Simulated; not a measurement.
# Sn2S4N4C4, a composed functional: a self-consistent calculation at fixed positions

Program: an electronic-structure code (development build), plane waves with its own PAW datasets. The cell is strained, with displaced atoms. It was generated, and needn't be a real material.

## Input

Lengths are in Å, energies in eV and positions fractional. Keys for the starting density, mixing and convergence are left out.

```yaml
crystal:
  lattice:
    - [4.995468, 0.00034, 0.000685]
    - [-0.326146, 5.795155, -0.001013]
    - [-1.326554, -1.956296, 10.145275]
  atoms:
    - { symbol: Sn, position: [0.678101, 0.18602, 0.237821] }
    - { symbol: Sn, position: [0.329861, 0.82697, 0.751842] }
    - { symbol: S, position: [0.248043, 0.872301, 0.097935] }
    - { symbol: S, position: [0.787674, 0.12821, 0.901222] }
    - { symbol: S, position: [0.124442, 0.272954, 0.629726] }
    - { symbol: S, position: [0.865415, 0.718758, 0.384823] }
    - { symbol: "N", position: [0.355906, 0.420037, 0.160528] }
    - { symbol: "N", position: [0.627327, 0.604445, 0.839396] }
    - { symbol: "N", position: [0.432205, 0.213197, 0.409408] }
    - { symbol: "N", position: [0.557519, 0.771439, 0.591326] }
    - { symbol: C, position: [0.304663, 0.603927, 0.129954] }
    - { symbol: C, position: [0.68902, 0.397735, 0.871967] }
    - { symbol: C, position: [0.290749, 0.261027, 0.500644] }
    - { symbol: C, position: [0.692914, 0.764542, 0.496238] }
kpoints:
  mp_grid: { grid: [4, 3, 2], shift: [0.0, 0.5, 0.0] }
magnetization:
  spin_polarized: false
scf:
  occupations: { method: gaussian, width: 0.0649 }
  lower_state_search: "off"
hamiltonian:
  pseudopotentials: { kind: paw }
  xc: { exchange: r2scan, correlation: pbe }
basis:
  ecutwfc: 500
```

## Result

- Free energy: -18241.4203 eV per cell, -1302.9586 eV per atom (its zero depends on the PAW datasets)
- Energy extrapolated to zero smearing: -18241.4203 eV per cell
- Valence electrons: 88
- k-points at the start of the run: 14
- Spin: not polarised

Electrons near each atom are the smooth valence density's integral over a sphere (radii in Å: Sn 1.40, S 1.32, N 1.02, C 1.06). The spheres may overlap, only waves up to 11 Å⁻¹ are summed, and the values aren't ionic charges.

| Atom | Electrons |
|---|---|
| Sn 1 | 11.92 |
| Sn 2 | 12.04 |
| S 3 | 5.57 |
| S 4 | 5.45 |
| S 5 | 5.58 |
| S 6 | 5.86 |
| N 7 | 5.29 |
| N 8 | 4.99 |
| N 9 | 5.17 |
| N 10 | 5.22 |
| C 11 | 4.65 |
| C 12 | 4.09 |
| C 13 | 4.47 |
| C 14 | 4.67 |

Long-wave Fourier components of the smooth valence density, as its integral over the cell times exp(-iG·r), in electrons:

| h k l | d, Å | Re | Im |
|---|---|---|---|
| 0 0 1 | 10.145 | -3.18 | 0.40 |
| 0 1 0 | 5.690 | 3.80 | 0.26 |
| 0 1 -1 | 5.420 | 14.0 | -1.68 |
| 0 0 2 | 5.073 | -12.8 | -1.36 |
| 1 0 0 | 4.939 | -20.7 | -0.44 |
| 1 0 -1 | 4.707 | -6.82 | 0.31 |
| 0 1 1 | 4.604 | -17.9 | 0.38 |
| 1 0 1 | 4.215 | 7.04 | 0.23 |
| 0 1 -2 | 4.203 | -5.61 | 0.72 |
| 1 -1 0 | 3.889 | -6.54 | 1.81 |
| 1 0 -2 | 3.815 | 24.6 | -0.40 |
| 1 -1 1 | 3.655 | -16.5 | 1.10 |
| 1 1 -1 | 3.646 | -5.71 | 0.79 |
| 1 -1 -1 | 3.608 | -4.62 | -0.29 |

This state isn't known to be the ground state.
